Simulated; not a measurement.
# P8Li2, PBE: a self-consistent calculation at fixed positions

Program: an electronic-structure code (development build), plane waves with its own PAW datasets. The cell is a known structure type with other elements put in, then strained and with its atoms displaced. It was generated, and needn't be a real material.

## Input

Lengths are in Å, energies in eV and positions fractional. Keys for the starting density, mixing and convergence are left out.

```yaml
crystal:
  lattice:
    - [5.144033, -0.001802, 0.000101]
    - [2.573901, -5.379228, -0.000988]
    - [2.048499, -0.001755, -5.374684]
  atoms:
    - { symbol: P, position: [0.49446, 0.549659, 0.830472] }
    - { symbol: P, position: [0.953324, 0.541427, 0.684104] }
    - { symbol: P, position: [0.499703, 0.449893, 0.185752] }
    - { symbol: P, position: [0.047002, 0.449207, 0.319803] }
    - { symbol: Li, position: [0.057113, 0.88681, 0.731336] }
    - { symbol: Li, position: [0.942968, 0.141074, 0.252456] }
    - { symbol: P, position: [0.353738, 0.814745, 0.331452] }
    - { symbol: P, position: [0.844091, 0.793162, 0.175574] }
    - { symbol: P, position: [0.64647, 0.192125, 0.672174] }
    - { symbol: P, position: [0.192729, 0.172458, 0.801823] }
kpoints:
  mp_grid: { grid: [4, 4, 4], shift: [0.0, 0.5, 0.5] }
magnetization:
  spin_polarized: false
scf:
  occupations: { method: fermi_dirac, width: 0.022 }
  lower_state_search: "off"
hamiltonian:
  pseudopotentials: { kind: paw }
  xc: pbe
basis:
  ecutwfc: 420
```

## Result

- Free energy: -6454.3034 eV per cell, -645.4303 eV per atom (its zero depends on the PAW datasets)
- Energy extrapolated to zero smearing: -6454.3005 eV per cell
- Valence electrons: 46
- k-points at the start of the run: 32
- Spin: not polarised

Electrons near each atom are the smooth valence density's integral over a sphere (radii in Å: P 1.39, Li 1.40). The spheres may overlap, only waves up to 11 Å⁻¹ are summed, and the values aren't ionic charges.

| Atom | Electrons |
|---|---|
| P 1 | 5.12 |
| P 2 | 5.09 |
| P 3 | 5.13 |
| P 4 | 5.23 |
| Li 5 | 3.72 |
| Li 6 | 3.62 |
| P 7 | 4.66 |
| P 8 | 4.74 |
| P 9 | 4.75 |
| P 10 | 4.72 |

Long-wave Fourier components of the smooth valence density, as its integral over the cell times exp(-iG·r), in electrons:

| h k l | d, Å | Re | Im |
|---|---|---|---|
| 0 1 0 | 5.378 | -4.78 | -0.30 |
| 0 0 1 | 5.375 | -0.84 | 0.10 |
| 1 1 0 | 4.389 | 3.09 | -0.48 |
| 1 0 0 | 4.388 | 3.23 | -0.45 |
| 1 1 1 | 4.119 | 0.81 | 0.36 |
| 1 0 1 | 4.117 | -1.45 | -0.04 |
| 0 1 1 | 3.803 | 2.23 | 1.15 |
| 0 1 -1 | 3.801 | -3.34 | -0.41 |
| 1 1 -1 | 2.960 | 1.83 | 0.12 |
| 1 0 -1 | 2.960 | -2.37 | 0.42 |
| 1 2 0 | 2.875 | 1.76 | -0.55 |
| 1 -1 0 | 2.873 | 1.82 | -0.53 |
| 1 2 1 | 2.795 | -9.65 | 0.24 |
| 1 -1 1 | 2.793 | 9.14 | 0.22 |

This state isn't known to be the ground state.
